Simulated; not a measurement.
# UTe, a composed functional: a self-consistent calculation at fixed positions

Program: an electronic-structure code (development build), plane waves with its own PAW datasets. The cell matches entry 9008763 of the Crystallography Open Database, at 1.006 times its volume per atom.

## Input

Lengths are in Å, energies in eV and positions fractional. Keys for the starting density, mixing and convergence are left out.

```yaml
crystal:
  lattice:
    - [0.0, 3.08749999, 3.08749999]
    - [3.08749999, 0.0, 3.08749999]
    - [3.08749999, 3.08749999, 0.0]
  atoms:
    - { symbol: U, position: [0.0, 0.0, 0.0], spin: 2.0 }
    - { symbol: Te, position: [0.5, 0.5, 0.5], spin: 0.0 }
kpoints:
  mp_grid: { grid: [5, 5, 5], shift: [0, 0, 0] }
magnetization:
  spin_polarized: true
scf:
  occupations: { method: fermi_dirac }
hamiltonian:
  pseudopotentials: { kind: paw }
  xc: { preset: r2scan0, exx: 0.376 }
basis:
  ecutwfc: 500
```

## Result

- Free energy: -21088.7043 eV per cell, -10544.3521 eV per atom (its zero depends on the PAW datasets)
- Energy extrapolated to zero smearing: -21088.7006 eV per cell
- Valence electrons: 30
- k-points at the start of the run: 10
- Spin: collinear
- Total spin moment of the cell: about 3.2 μB

Electrons near each atom are the smooth valence density's integral over a sphere (radii in Å: U 1.40, Te 1.40). The spheres may overlap, only waves up to 11 Å⁻¹ are summed, and the values aren't ionic charges. The spin moments are the program's own, from other spheres that don't overlap.

| Atom | Electrons | Spin moment, μB |
|---|---|---|
| U 1 | 10.95 | 2.84 |
| Te 2 | 14.41 | -0.03 |

Long-wave Fourier components of the smooth valence density, as the integral over the cell of the density times exp(-iG·r), in electrons:

| h k l | d, Å | Re | Im |
|---|---|---|---|
| 0 1 0 | 3.565 | -3.74 | 0.00 |
| 1 0 0 | 3.565 | -3.74 | 0.00 |
| 0 0 1 | 3.565 | -3.74 | 0.00 |
| 1 1 1 | 3.565 | -3.74 | 0.00 |
| 0 1 1 | 3.087 | 15.4 | 0.00 |
| 1 0 1 | 3.087 | 15.4 | 0.00 |
| 1 1 0 | 3.087 | 15.5 | 0.00 |
| 1 -1 0 | 2.183 | 9.58 | 0.00 |
| 0 1 -1 | 2.183 | 9.57 | 0.00 |
| 1 0 -1 | 2.183 | 9.57 | 0.00 |
| 1 2 1 | 2.183 | 9.57 | 0.00 |
| 2 1 1 | 2.183 | 9.57 | 0.00 |
| 1 1 2 | 2.183 | 9.58 | 0.00 |
| 0 1 2 | 1.862 | -3.63 | 0.00 |

This state isn't known to be the ground state. An open f shell has many self-consistent states, and a run often ends in a higher one.
